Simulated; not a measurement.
# Li6Tm2Tl4, PBE: a self-consistent calculation at fixed positions

Program: an electronic-structure code (development build), plane waves with its own PAW datasets. The cell is a known structure type with other elements put in, at an estimated volume. It was generated, and needn't be a real material.

## Input

Lengths are in Å, energies in eV and positions fractional. Keys for the starting density, mixing and convergence are left out.

```yaml
crystal:
  lattice:
    - [2.27278192, 3.93656933, 0.0]
    - [-4.54556384, 7.87313867, 0.0]
    - [0.0, 0.0, 7.2128662]
  atoms:
    - { symbol: Li, position: [0.3333, 0.1667, 0.648] }
    - { symbol: Li, position: [0.3333, 0.6667, 0.648] }
    - { symbol: Li, position: [0.6667, 0.3333, 0.352] }
    - { symbol: Li, position: [0.6667, 0.8333, 0.352] }
    - { symbol: Li, position: [0.0, 0.0, 0.5] }
    - { symbol: Li, position: [0.0, 0.5, 0.5] }
    - { symbol: Tm, position: [0.0, 0.0, 0.0] }
    - { symbol: Tm, position: [0.0, 0.5, 0.0] }
    - { symbol: Tl, position: [0.3333, 0.1667, 0.24792] }
    - { symbol: Tl, position: [0.3333, 0.6667, 0.24792] }
    - { symbol: Tl, position: [0.6667, 0.3333, 0.75208] }
    - { symbol: Tl, position: [0.6667, 0.8333, 0.75208] }
kpoints:
  mp_grid: { grid: [5, 3, 3], shift: [0.0, 0.0, 0.5] }
magnetization:
  spin_polarized: true
scf:
  occupations: { method: fermi_dirac }
hamiltonian:
  pseudopotentials: { kind: paw }
  xc: pbe
basis:
  ecutwfc: 420
```

## Result

- Free energy: -72830.6192 eV per cell, -6069.2183 eV per atom (its zero depends on the PAW datasets)
- Energy extrapolated to zero smearing: -72830.3138 eV per cell
- Valence electrons: 116
- k-points at the start of the run: 23
- Spin: collinear
- Total spin moment of the cell: about 2.6 μB

Electrons near each atom are the smooth valence density's integral over a sphere (radii in Å: Li 1.40, Tm 1.40, Tl 1.40). The spheres may overlap, only waves up to 11 Å⁻¹ are summed, and the values aren't ionic charges. The spin moments are the program's own, from other spheres that don't overlap.

| Atom | Electrons | Spin moment, μB |
|---|---|---|
| Li 1 | 2.79 | 0.00 |
| Li 2 | 2.79 | 0.00 |
| Li 3 | 2.79 | 0.00 |
| Li 4 | 2.79 | 0.00 |
| Li 5 | 2.60 | 0.00 |
| Li 6 | 2.60 | 0.00 |
| Tm 7 | 20.75 | 1.31 |
| Tm 8 | 20.75 | 1.31 |
| Tl 9 | 11.42 | 0.00 |
| Tl 10 | 11.42 | 0.00 |
| Tl 11 | 11.42 | 0.00 |
| Tl 12 | 11.42 | 0.00 |

Long-wave Fourier components of the smooth valence density, as its integral over the cell times exp(-iG·r), in electrons:

| h k l | d, Å | Re | Im |
|---|---|---|---|
| 0 0 1 | 7.213 | 31.1 | 0.00 |
| 0 2 0 | 3.937 | 18.2 | 0.00 |
| 1 0 0 | 3.937 | 18.2 | 0.00 |
| 1 2 0 | 3.937 | 18.2 | 0.00 |
| 0 0 2 | 3.606 | 3.33 | 0.00 |
| 0 2 1 | 3.455 | 10.1 | 0.00 |
| 0 2 -1 | 3.455 | 53.8 | 0.00 |
| 1 0 1 | 3.455 | 10.1 | 0.00 |
| 1 0 -1 | 3.455 | 53.8 | 0.00 |
| 1 2 1 | 3.455 | 53.8 | 0.00 |
| 1 2 -1 | 3.455 | 10.1 | 0.00 |
| 0 2 2 | 2.659 | 39.2 | 0.00 |
| 0 2 -2 | 2.659 | 51.8 | 0.00 |
| 1 0 2 | 2.659 | 39.2 | 0.00 |

This state isn't known to be the ground state. An open f shell has many self-consistent states, and a run often ends in a higher one.
